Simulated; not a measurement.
# STa2, a composed functional: a self-consistent calculation at fixed positions

Program: an electronic-structure code (development build), plane waves with its own PAW datasets. The system is an isolated atom, molecule or cluster in a periodic box.

## Input

Lengths are in Å, energies in eV and positions fractional. Keys for the starting density, mixing and convergence are left out.

```yaml
crystal:
  lattice:
    - [11.341019, 0.0, 0.0]
    - [0.0, 13.086573, 0.0]
    - [0.0, 0.0, 12.290889]
  atoms:
    - { symbol: S, position: [0.455387562, 0.476126381, 0.579805896] }
    - { symbol: Ta, position: [0.544612438, 0.605354367, 0.465396938] }
    - { symbol: Ta, position: [0.544115077, 0.394645633, 0.420194104] }
kpoints:
  mp_grid: { grid: [1, 1, 1], shift: [0.0, 0.0, 0.0] }
magnetization:
  spin_polarized: false
scf:
  occupations: { method: gaussian, width: 0.034 }
  lower_state_search: "off"
hamiltonian:
  pseudopotentials: { kind: paw }
  xc: { exchange: r2scan, correlation: pbe }
basis:
  ecutwfc: 500
```

## Result

- Free energy: -20778.4169 eV per cell, -6926.1390 eV per atom (its zero depends on the PAW datasets)
- Energy extrapolated to zero smearing: -20778.4169 eV per cell
- Valence electrons: 32
- k-points at the start of the run: 1
- Spin: not polarised

Electrons near each atom are the smooth valence density's integral over a sphere (radii in Å: S 1.32, Ta 1.40). The spheres may overlap, only waves up to 11 Å⁻¹ are summed, and the values aren't ionic charges.

| Atom | Electrons |
|---|---|
| S 1 | 5.33 |
| Ta 2 | 10.85 |
| Ta 3 | 10.82 |

Long-wave Fourier components of the smooth valence density, as its integral over the cell times exp(-iG·r), in electrons:

| h k l | d, Å | Re | Im |
|---|---|---|---|
| 0 1 0 | 13.087 | -25.4 | -0.92 |
| 0 0 1 | 12.291 | -27.9 | -5.71 |
| 1 0 0 | 11.341 | -28.9 | 5.05 |
| 0 1 1 | 8.959 | 20.6 | 3.95 |
| 0 1 -1 | 8.959 | 23.6 | -3.79 |
| 1 1 0 | 8.570 | 22.8 | -2.77 |
| 1 -1 0 | 8.570 | 23.3 | -4.36 |
| 1 0 1 | 8.335 | 28.1 | 0.60 |
| 1 0 -1 | 8.335 | 22.4 | -9.77 |
| 1 1 1 | 7.030 | -20.7 | -0.84 |
| 1 1 -1 | 7.030 | -18.8 | 7.28 |
| 1 -1 1 | 7.030 | -24.1 | 0.31 |
| 1 -1 -1 | 7.030 | -16.7 | 6.26 |
| 0 2 0 | 6.543 | 10.7 | 1.54 |

This state isn't known to be the ground state.
